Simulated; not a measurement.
# Tm4InGe4Ni2, PBE: a self-consistent calculation at fixed positions

Program: an electronic-structure code (development build), plane waves with its own PAW datasets. The cell is strained, with displaced atoms. It was generated, and needn't be a real material.

## Input

Lengths are in Å, energies in eV and positions fractional. Keys for the starting density, mixing and convergence are left out.

```yaml
crystal:
  lattice:
    - [-0.016085, 4.123194, 0.019743]
    - [7.543928, -2.090981, -0.017087]
    - [2.188017, -0.039652, -6.850206]
  atoms:
    - { symbol: Tm, position: [0.407685, 0.824793, 0.38754] }
    - { symbol: Tm, position: [0.588417, 0.180079, 0.603765] }
    - { symbol: Tm, position: [0.349961, 0.693429, 0.936712] }
    - { symbol: Tm, position: [0.654748, 0.31155, 0.057617] }
    - { symbol: In, position: [0.996486, 0.002239, 0.008601] }
    - { symbol: Ge, position: [0.19826, 0.410775, 0.739851] }
    - { symbol: Ge, position: [0.804882, 0.593974, 0.267046] }
    - { symbol: Ge, position: [0.072485, 0.128555, 0.344842] }
    - { symbol: Ge, position: [0.935946, 0.870118, 0.662916] }
    - { symbol: Ni, position: [0.216511, 0.433179, 0.369128] }
    - { symbol: Ni, position: [0.783175, 0.561613, 0.646803] }
kpoints:
  mp_grid: { grid: [5, 3, 3], shift: [0.5, 0.0, 0.0] }
magnetization:
  spin_polarized: false
scf:
  occupations: { method: fermi_dirac }
  lower_state_search: "off"
hamiltonian:
  pseudopotentials: { kind: paw }
  xc: pbe
basis:
  ecutwfc: 420
```

## Result

- Free energy: -86109.9596 eV per cell, -7828.1781 eV per atom (its zero depends on the PAW datasets)
- Energy extrapolated to zero smearing: -86109.1924 eV per cell
- Valence electrons: 197
- k-points at the start of the run: 23
- Spin: not polarised

Electrons near each atom are the smooth valence density's integral over a sphere (radii in Å: Tm 1.40, In 1.40, Ge 1.40, Ni 1.38). The spheres may overlap, only waves up to 11 Å⁻¹ are summed, and the values aren't ionic charges.

| Atom | Electrons |
|---|---|
| Tm 1 | 20.97 |
| Tm 2 | 20.97 |
| Tm 3 | 20.94 |
| Tm 4 | 20.93 |
| In 5 | 11.51 |
| Ge 6 | 13.18 |
| Ge 7 | 13.14 |
| Ge 8 | 13.24 |
| Ge 9 | 13.21 |
| Ni 10 | 17.80 |
| Ni 11 | 17.83 |

Long-wave Fourier components of the smooth valence density, as its integral over the cell times exp(-iG·r), in electrons:

| h k l | d, Å | Re | Im |
|---|---|---|---|
| 0 1 0 | 7.176 | -20.4 | -0.32 |
| 0 0 1 | 6.848 | -20.1 | 0.66 |
| 0 1 1 | 5.942 | -7.37 | -1.10 |
| 0 1 -1 | 4.337 | -1.28 | 3.77 |
| 1 -1 0 | 3.967 | -9.82 | -1.24 |
| 1 0 0 | 3.958 | -8.17 | -0.47 |
| 0 2 1 | 3.672 | -6.91 | 0.64 |
| 0 2 0 | 3.588 | -10.2 | 1.61 |
| 1 -1 -1 | 3.581 | -9.74 | 0.66 |
| 1 0 1 | 3.544 | -12.7 | 1.72 |
| 0 1 2 | 3.538 | -10.0 | -5.37 |
| 0 0 2 | 3.424 | 5.80 | 2.19 |
| 1 0 -1 | 3.320 | 8.21 | 1.71 |
| 1 -1 1 | 3.302 | 7.59 | 0.53 |

This state isn't known to be the ground state.
